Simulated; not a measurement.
# Pd5ZnF, r2SCAN: a self-consistent calculation at fixed positions

Program: an electronic-structure code (development build), plane waves with its own PAW datasets. The cell is a slab in vacuum. It was generated, and needn't be a real material.

## Input

Lengths are in Å, energies in eV and positions fractional. Keys for the starting density, mixing and convergence are left out.

```yaml
crystal:
  lattice:
    - [3.793022, 0.0, 0.0]
    - [0.003794, -6.650488, 0.0]
    - [0.0, 0.0, 16.454376]
  atoms:
    - { symbol: Pd, position: [0.427891, 0.755584, 0.174568] }
    - { symbol: Pd, position: [0.989078, 0.691671, 0.057328] }
    - { symbol: Pd, position: [0.432051, 0.299884, 0.187291] }
    - { symbol: Pd, position: [0.961365, 0.289869, 0.060985] }
    - { symbol: Pd, position: [0.958324, 0.024027, 0.197164] }
    - { symbol: Zn, position: [0.532456, 0.007546, 0.060226] }
    - { symbol: F, position: [0.98332, 0.540658, 0.184391] }
kpoints:
  mp_grid: { grid: [5, 3, 1], shift: [0.5, 0.5, 0.0] }
magnetization:
  spin_polarized: false
scf:
  occupations: { method: fermi_dirac }
  lower_state_search: "off"
hamiltonian:
  pseudopotentials: { kind: paw }
  xc: r2scan
basis:
  ecutwfc: 500
```

## Result

- Free energy: -39058.3229 eV per cell, -5579.7604 eV per atom (its zero depends on the PAW datasets)
- Energy extrapolated to zero smearing: -39058.2084 eV per cell
- Valence electrons: 109
- k-points at the start of the run: 8
- Spin: not polarised

Electrons near each atom are the smooth valence density's integral over a sphere (radii in Å: Pd 1.40, Zn 1.40, F 0.96). The spheres may overlap, only waves up to 11 Å⁻¹ are summed, and the values aren't ionic charges.

| Atom | Electrons |
|---|---|
| Pd 1 | 17.23 |
| Pd 2 | 17.11 |
| Pd 3 | 17.09 |
| Pd 4 | 17.13 |
| Pd 5 | 17.21 |
| Zn 6 | 11.14 |
| F 7 | 6.67 |

Long-wave Fourier components of the smooth valence density, as its integral over the cell times exp(-iG·r), in electrons:

| h k l | d, Å | Re | Im |
|---|---|---|---|
| 0 0 1 | 16.454 | 67.4 | -72.4 |
| 0 0 2 | 8.227 | -6.57 | -71.7 |
| 0 1 0 | 6.651 | 6.35 | -1.12 |
| 0 1 1 | 6.166 | 0.64 | -5.17 |
| 0 1 -1 | 6.166 | 3.31 | 6.06 |
| 0 0 3 | 5.485 | -31.1 | -18.9 |
| 0 1 2 | 5.172 | -3.40 | -1.04 |
| 0 1 -2 | 5.172 | -4.71 | 4.60 |
| 0 1 3 | 4.231 | -0.06 | 2.22 |
| 0 1 -3 | 4.231 | -4.90 | -3.72 |
| 0 0 4 | 4.114 | 1.03 | 9.40 |
| 1 0 0 | 3.793 | 12.0 | -1.28 |
| 1 0 1 | 3.696 | 8.25 | 0.27 |
| 1 0 -1 | 3.696 | 16.7 | 4.10 |

This state isn't known to be the ground state.
